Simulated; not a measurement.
# Sb4Be2Na2Mg2Ba, r2SCAN: a self-consistent calculation at fixed positions

Program: an electronic-structure code (development build), plane waves with its own PAW datasets. The cell is a stack of two films. It was generated, and needn't be a real material.

## Input

Lengths are in Å, energies in eV and positions fractional. Keys for the starting density, mixing and convergence are left out.

```yaml
crystal:
  lattice:
    - [4.533712, -0.003317, 0.295747]
    - [-1.060561, 8.803251, -0.28219]
    - [0.53453, -0.190127, 8.317271]
  atoms:
    - { symbol: Sb, position: [0.012177, 0.684638, 0.35185] }
    - { symbol: Sb, position: [0.755921, 0.171366, 0.284421] }
    - { symbol: Be, position: [0.211806, 0.115522, 0.147555] }
    - { symbol: Be, position: [0.970753, 0.599745, 0.077784] }
    - { symbol: Na, position: [0.38931, 0.424203, 0.310492] }
    - { symbol: Na, position: [0.590598, 0.868039, 0.10694] }
    - { symbol: Mg, position: [0.221298, 0.160643, 0.857209] }
    - { symbol: Mg, position: [0.222464, 0.908474, 0.522239] }
    - { symbol: Sb, position: [0.210307, 0.799313, 0.860271] }
    - { symbol: Sb, position: [0.209797, 0.270633, 0.533697] }
    - { symbol: Ba, position: [0.684636, 0.524519, 0.70151] }
kpoints:
  mp_grid: { grid: [4, 2, 2], shift: [0.5, 0.0, 0.0] }
magnetization:
  spin_polarized: false
scf:
  occupations: { method: fermi_dirac }
  lower_state_search: "off"
hamiltonian:
  pseudopotentials: { kind: paw }
  xc: r2scan
basis:
  ecutwfc: 500
```

## Result

- Free energy: -38975.9958 eV per cell, -3543.2723 eV per atom (its zero depends on the PAW datasets)
- Energy extrapolated to zero smearing: -38975.9312 eV per cell
- Valence electrons: 112
- k-points at the start of the run: 8
- Spin: not polarised

Electrons near each atom are the smooth valence density's integral over a sphere (radii in Å: Sb 1.40, Be 1.31, Na 1.40, Mg 1.40, Ba 1.40). The spheres may overlap, only waves up to 11 Å⁻¹ are summed, and the values aren't ionic charges.

| Atom | Electrons |
|---|---|
| Sb 1 | 13.28 |
| Sb 2 | 13.13 |
| Be 3 | 1.58 |
| Be 4 | 1.42 |
| Na 5 | 8.54 |
| Na 6 | 8.31 |
| Mg 7 | 8.75 |
| Mg 8 | 8.79 |
| Sb 9 | 13.15 |
| Sb 10 | 13.22 |
| Ba 11 | 7.36 |

Long-wave Fourier components of the smooth valence density, as its integral over the cell times exp(-iG·r), in electrons:

| h k l | d, Å | Re | Im |
|---|---|---|---|
| 0 1 0 | 8.795 | 6.01 | 0.79 |
| 0 0 1 | 8.258 | -15.9 | -9.78 |
| 0 1 -1 | 6.167 | 14.9 | 10.7 |
| 0 1 1 | 5.884 | 6.07 | 13.9 |
| 1 0 0 | 4.475 | 7.54 | -24.3 |
| 0 2 0 | 4.398 | -25.5 | 1.60 |
| 1 -1 0 | 4.189 | -0.64 | -13.3 |
| 1 0 1 | 4.154 | 11.4 | 8.82 |
| 0 0 2 | 4.129 | -7.12 | 20.3 |
| 1 -1 1 | 3.961 | 6.19 | 17.8 |
| 0 2 -1 | 3.960 | 7.37 | -2.17 |
| 1 1 0 | 3.815 | 1.45 | 1.62 |
| 0 2 1 | 3.808 | -3.80 | 0.42 |
| 0 1 -2 | 3.807 | 14.0 | 5.58 |

This state isn't known to be the ground state.
